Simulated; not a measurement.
# La2Ru4, PBE with spin-orbit coupling: a self-consistent calculation at fixed positions

Program: an electronic-structure code (development build), plane waves with its own PAW datasets. The cell is a known structure type with other elements put in, at an estimated volume. It was generated, and needn't be a real material.

## Input

Lengths are in Å, energies in eV and positions fractional. Keys for the starting density, mixing and convergence are left out.

```yaml
crystal:
  lattice:
    - [0.0, 3.76326695, 3.76326695]
    - [3.76326695, 0.0, 3.76326695]
    - [3.76326695, 3.76326695, 0.0]
  atoms:
    - { symbol: La, position: [0.0, 0.0, 0.0] }
    - { symbol: La, position: [0.25, 0.25, 0.25] }
    - { symbol: Ru, position: [0.625, 0.625, 0.625], spin: 2, spin_axis: [-0.21035, -0.78019, 0.58912] }
    - { symbol: Ru, position: [0.125, 0.625, 0.625], spin: 2, spin_axis: [-0.21035, -0.78019, 0.58912] }
    - { symbol: Ru, position: [0.625, 0.625, 0.125], spin: 2, spin_axis: [-0.21035, -0.78019, 0.58912] }
    - { symbol: Ru, position: [0.625, 0.125, 0.625], spin: 2, spin_axis: [-0.21035, -0.78019, 0.58912] }
kpoints:
  mp_grid: { grid: [4, 4, 4], shift: [0.0, 0.0, 0.0] }
magnetization:
  noncollinear: true
  spin_orbit: true
scf:
  occupations: { method: gaussian, width: 0.0336 }
hamiltonian:
  pseudopotentials: { kind: paw_fr }
  xc: pbe
basis:
  ecutwfc: 420
```

## Result

- Free energy: -36032.0324 eV per cell, -6005.3387 eV per atom (its zero depends on the PAW datasets)
- Energy extrapolated to zero smearing: -36032.0284 eV per cell
- Valence electrons: 86
- k-points at the start of the run: 36
- Spin: spinor wavefunctions
- Total spin moment of the cell: about (0.0, -0.3, 0.1) μB

Electrons near each atom are the smooth valence density's integral over a sphere (radii in Å: La 1.40, Ru 1.40). The spheres may overlap, only waves up to 11 Å⁻¹ are summed, and the values aren't ionic charges. The spin moments are the program's own, under a smooth weight round each atom that overlaps its neighbours', so an atom can show some of a neighbour's spin and they needn't add up to the total.

| Atom | Electrons | Spin moment (x, y, z), μB |
|---|---|---|
| La 1 | 8.48 | 0.00, 0.00, 0.00 |
| La 2 | 8.48 | 0.00, 0.00, 0.00 |
| Ru 3 | 15.35 | -0.01, -0.07, 0.02 |
| Ru 4 | 15.35 | -0.01, -0.07, 0.02 |
| Ru 5 | 15.35 | -0.01, -0.07, 0.02 |
| Ru 6 | 15.35 | -0.01, -0.07, 0.02 |

Long-wave Fourier components of the smooth valence density, as its integral over the cell times exp(-iG·r), in electrons:

| h k l | d, Å | Re | Im |
|---|---|---|---|
| 1 1 1 | 4.345 | -11.0 | -11.0 |
| 0 1 0 | 4.345 | -11.0 | 11.0 |
| 1 0 0 | 4.345 | -11.0 | 11.0 |
| 0 0 1 | 4.345 | -11.0 | 11.0 |
| 1 1 2 | 2.661 | 6.21 | 0.00 |
| 1 2 1 | 2.661 | 6.21 | 0.00 |
| 1 -1 0 | 2.661 | 6.21 | 0.00 |
| 2 1 1 | 2.661 | 6.21 | 0.00 |
| 0 1 -1 | 2.661 | 6.21 | 0.00 |
| 1 0 -1 | 2.661 | 6.21 | 0.00 |
| 0 2 1 | 2.269 | 12.1 | 12.1 |
| 1 2 2 | 2.269 | 12.1 | -12.1 |
| 2 0 1 | 2.269 | 12.1 | 12.1 |
| 2 1 2 | 2.269 | 12.1 | -12.1 |

This state isn't known to be the ground state.
